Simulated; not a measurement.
# LiIn2, PBE: a self-consistent calculation at fixed positions

Program: an electronic-structure code (development build), plane waves with its own PAW datasets. The cell is a known structure type with other elements put in, at an estimated volume. It was generated, and needn't be a real material.

## Input

Lengths are in Å, energies in eV and positions fractional. Keys for the starting density, mixing and convergence are left out.

```yaml
crystal:
  lattice:
    - [0.0, 3.146941, 0.0]
    - [3.146941, 0.0, 0.0]
    - [1.57347, 1.57347, -5.604635]
  atoms:
    - { symbol: Li, position: [0.0, 0.0, 0.0] }
    - { symbol: In, position: [0.365, 0.365, 0.27] }
    - { symbol: In, position: [0.635, 0.635, 0.73] }
kpoints:
  mp_grid: { grid: [6, 6, 3], shift: [0.5, 0.5, 0.0] }
magnetization:
  spin_polarized: false
scf:
  occupations: { method: fermi_dirac, width: 0.0164 }
  lower_state_search: "off"
hamiltonian:
  pseudopotentials: { kind: paw }
  xc: pbe
basis:
  ecutwfc: 420
```

## Result

- Free energy: -11400.2331 eV per cell, -3800.0777 eV per atom (its zero depends on the PAW datasets)
- Energy extrapolated to zero smearing: -11400.2320 eV per cell
- Valence electrons: 29
- k-points at the start of the run: 33
- Spin: not polarised

Electrons near each atom are the smooth valence density's integral over a sphere (radii in Å: Li 1.40, In 1.40). The spheres may overlap, only waves up to 11 Å⁻¹ are summed, and the values aren't ionic charges.

| Atom | Electrons |
|---|---|
| Li 1 | 3.14 |
| In 2 | 11.54 |
| In 3 | 11.54 |

Long-wave Fourier components of the smooth valence density, as its integral over the cell times exp(-iG·r), in electrons:

| h k l | d, Å | Re | Im |
|---|---|---|---|
| 0 0 1 | 5.605 | -0.19 | 0.00 |
| 0 1 0 | 3.030 | -8.20 | 0.00 |
| 0 1 1 | 3.030 | -8.20 | 0.00 |
| 1 0 0 | 3.030 | -8.20 | 0.00 |
| 1 0 1 | 3.030 | -8.20 | 0.00 |
| 0 0 2 | 2.802 | -12.0 | 0.00 |
| 0 1 2 | 2.407 | 11.5 | 0.00 |
| 0 1 -1 | 2.407 | 11.5 | 0.00 |
| 1 0 2 | 2.407 | 11.5 | 0.00 |
| 1 0 -1 | 2.407 | 11.5 | 0.00 |
| 1 1 1 | 2.225 | 12.4 | 0.00 |
| 1 -1 0 | 2.225 | 12.4 | 0.00 |
| 1 1 0 | 2.068 | 0.27 | 0.00 |
| 1 1 2 | 2.068 | 0.28 | 0.00 |

This state isn't known to be the ground state.
